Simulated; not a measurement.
# N8Be4Si3, r2SCAN: a self-consistent calculation at fixed positions

Program: an electronic-structure code (development build), plane waves with its own PAW datasets. The cell is a crystal's, with a point defect. It was generated, and needn't be a real material.

## Input

Lengths are in Å, energies in eV and positions fractional. Keys for the starting density, mixing and convergence are left out.

```yaml
crystal:
  lattice:
    - [5.035708, -0.128025, -0.002371]
    - [-0.147832, 5.627663, -0.09567]
    - [-0.002226, -0.077808, 4.662178]
  atoms:
    - { symbol: "N", position: [0.10213, 0.14472, 0.367833] }
    - { symbol: "N", position: [0.911585, 0.879872, 0.860178] }
    - { symbol: "N", position: [0.436254, 0.634255, 0.871587] }
    - { symbol: "N", position: [0.577443, 0.374179, 0.383207] }
    - { symbol: Be, position: [0.103029, 0.623947, 0.009753] }
    - { symbol: Be, position: [0.925481, 0.379781, 0.465962] }
    - { symbol: Be, position: [0.425591, 0.13541, 0.505734] }
    - { symbol: Be, position: [0.572981, 0.879535, 0.000774] }
    - { symbol: "N", position: [0.081104, 0.624603, 0.391981] }
    - { symbol: "N", position: [0.916467, 0.365929, 0.881514] }
    - { symbol: "N", position: [0.421447, 0.127852, 0.887498] }
    - { symbol: "N", position: [0.589123, 0.887882, 0.377112] }
    - { symbol: Si, position: [0.083431, 0.129829, 0.981118] }
    - { symbol: Si, position: [0.92783, 0.850072, 0.508669] }
    - { symbol: Si, position: [0.410735, 0.624412, 0.513175] }
kpoints:
  mp_grid: { grid: [4, 3, 4], shift: [0.5, 0.0, 0.0] }
magnetization:
  spin_polarized: true
scf:
  occupations: { method: gaussian, width: 0.1187 }
hamiltonian:
  pseudopotentials: { kind: paw }
  xc: r2scan
total_charge: -1
basis:
  ecutwfc: 500
```

## Result

- Free energy: -5370.5112 eV per cell, -358.0341 eV per atom (its zero depends on the PAW datasets)
- Energy extrapolated to zero smearing: -5370.5111 eV per cell
- Valence electrons: 61
- k-points at the start of the run: 24
- Spin: collinear
- Total spin moment of the cell: about 3.0 μB

Electrons near each atom are the smooth valence density's integral over a sphere (radii in Å: N 1.02, Be 1.31, Si 1.40). The spheres may overlap, only waves up to 11 Å⁻¹ are summed, and the values aren't ionic charges. The spin moments are the program's own, from other spheres that don't overlap.

| Atom | Electrons | Spin moment, μB |
|---|---|---|
| N 1 | 5.23 | 0.03 |
| N 2 | 5.42 | 0.04 |
| N 3 | 5.13 | 0.35 |
| N 4 | 4.99 | 0.50 |
| Be 5 | 3.00 | 0.00 |
| Be 6 | 3.64 | 0.00 |
| Be 7 | 3.73 | 0.00 |
| Be 8 | 3.70 | 0.01 |
| N 9 | 5.53 | 0.01 |
| N 10 | 4.97 | 0.51 |
| N 11 | 4.96 | 0.56 |
| N 12 | 5.24 | 0.03 |
| Si 13 | 5.87 | 0.00 |
| Si 14 | 5.86 | 0.00 |
| Si 15 | 5.67 | 0.00 |

Long-wave Fourier components of the smooth valence density, as its integral over the cell times exp(-iG·r), in electrons:

| h k l | d, Å | Re | Im |
|---|---|---|---|
| 0 1 0 | 5.620 | 1.71 | 1.14 |
| 1 0 0 | 5.031 | 1.36 | -1.21 |
| 0 0 1 | 4.660 | -2.58 | 0.66 |
| 1 -1 0 | 3.848 | 1.53 | 1.89 |
| 1 1 0 | 3.655 | -1.04 | -0.36 |
| 0 1 -1 | 3.648 | 3.03 | -1.64 |
| 0 1 1 | 3.529 | 0.63 | -1.02 |
| 1 0 -1 | 3.423 | 1.42 | -0.23 |
| 1 0 1 | 3.415 | -0.01 | -0.05 |
| 1 -1 1 | 2.999 | -0.24 | 1.61 |
| 1 -1 -1 | 2.937 | 0.34 | 0.29 |
| 1 1 -1 | 2.910 | -0.15 | -3.55 |
| 1 1 1 | 2.844 | -0.40 | -0.82 |
| 0 2 0 | 2.810 | -1.25 | -0.99 |

This state isn't known to be the ground state.
